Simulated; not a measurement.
# Ba2Mg2As8, a composed functional: a self-consistent calculation at fixed positions

Program: an electronic-structure code (development build), plane waves with its own PAW datasets. The cell is a known structure type with other elements put in, at an estimated volume. It was generated, and needn't be a real material.

## Input

Lengths are in Å, energies in eV and positions fractional. Keys for the starting density, mixing and convergence are left out.

```yaml
crystal:
  lattice:
    - [4.645924, 0.0, 0.0]
    - [2.322962, -8.156365, 0.0]
    - [0.0, 0.0, -6.554948]
  atoms:
    - { symbol: Ba, position: [0.85147, 0.29706, 0.4637] }
    - { symbol: Ba, position: [0.14853, 0.70294, 0.9637] }
    - { symbol: Mg, position: [0.4135, 0.173, 0.0] }
    - { symbol: Mg, position: [0.5865, 0.827, 0.5] }
    - { symbol: As, position: [0.3064, 0.3872, 0.197] }
    - { symbol: As, position: [0.6936, 0.6128, 0.697] }
    - { symbol: As, position: [0.3344, 0.3312, 0.7394] }
    - { symbol: As, position: [0.6656, 0.6688, 0.2394] }
    - { symbol: As, position: [0.4727, 0.0546, 0.3082] }
    - { symbol: As, position: [0.5273, 0.9454, 0.8082] }
    - { symbol: As, position: [0.9219, 0.1562, 0.0101] }
    - { symbol: As, position: [0.0781, 0.8438, 0.5101] }
kpoints:
  mp_grid: { grid: [4, 3, 3], shift: [0.5, 0.5, 0.0] }
magnetization:
  spin_polarized: false
scf:
  occupations: { method: fermi_dirac }
  lower_state_search: "off"
hamiltonian:
  pseudopotentials: { kind: paw }
  xc:
    exchange: { pbe: { weight: 1.0, kappa: 0.899, mu: 0.1967 } }
    correlation: { pbe: { weight: 1.0, beta: 0.0871 } }
basis:
  ecutwfc: 420
```

## Result

- Free energy: -54400.8347 eV per cell, -4533.4029 eV per atom (its zero depends on the PAW datasets)
- Energy extrapolated to zero smearing: -54400.7175 eV per cell
- Valence electrons: 160
- k-points at the start of the run: 12
- Spin: not polarised

Electrons near each atom are the smooth valence density's integral over a sphere (radii in Å: Ba 1.40, Mg 1.40, As 1.40). The spheres may overlap, only waves up to 11 Å⁻¹ are summed, and the values aren't ionic charges.

| Atom | Electrons |
|---|---|
| Ba 1 | 7.55 |
| Ba 2 | 7.55 |
| Mg 3 | 10.62 |
| Mg 4 | 10.62 |
| As 5 | 14.10 |
| As 6 | 14.10 |
| As 7 | 14.07 |
| As 8 | 14.07 |
| As 9 | 14.11 |
| As 10 | 14.11 |
| As 11 | 14.01 |
| As 12 | 14.01 |

Long-wave Fourier components of the smooth valence density, as its integral over the cell times exp(-iG·r), in electrons:

| h k l | d, Å | Re | Im |
|---|---|---|---|
| 0 1 0 | 8.156 | 10.8 | 0.00 |
| 0 1 1 | 5.109 | -5.71 | -25.1 |
| 0 1 -1 | 5.109 | 5.71 | -25.1 |
| 1 0 0 | 4.468 | -30.7 | 0.00 |
| 1 1 0 | 4.468 | -30.7 | 0.00 |
| 0 2 0 | 4.078 | -17.6 | 0.00 |
| 1 0 1 | 3.692 | -1.76 | -9.04 |
| 1 0 -1 | 3.692 | 1.76 | -9.04 |
| 1 1 1 | 3.692 | 1.76 | 9.04 |
| 1 1 -1 | 3.692 | -1.76 | 9.04 |
| 1 2 0 | 3.532 | 16.9 | 0.00 |
| 1 -1 0 | 3.532 | 16.9 | 0.00 |
| 0 2 1 | 3.463 | -11.3 | -26.6 |
| 0 2 -1 | 3.463 | 11.3 | -26.6 |

This state isn't known to be the ground state.
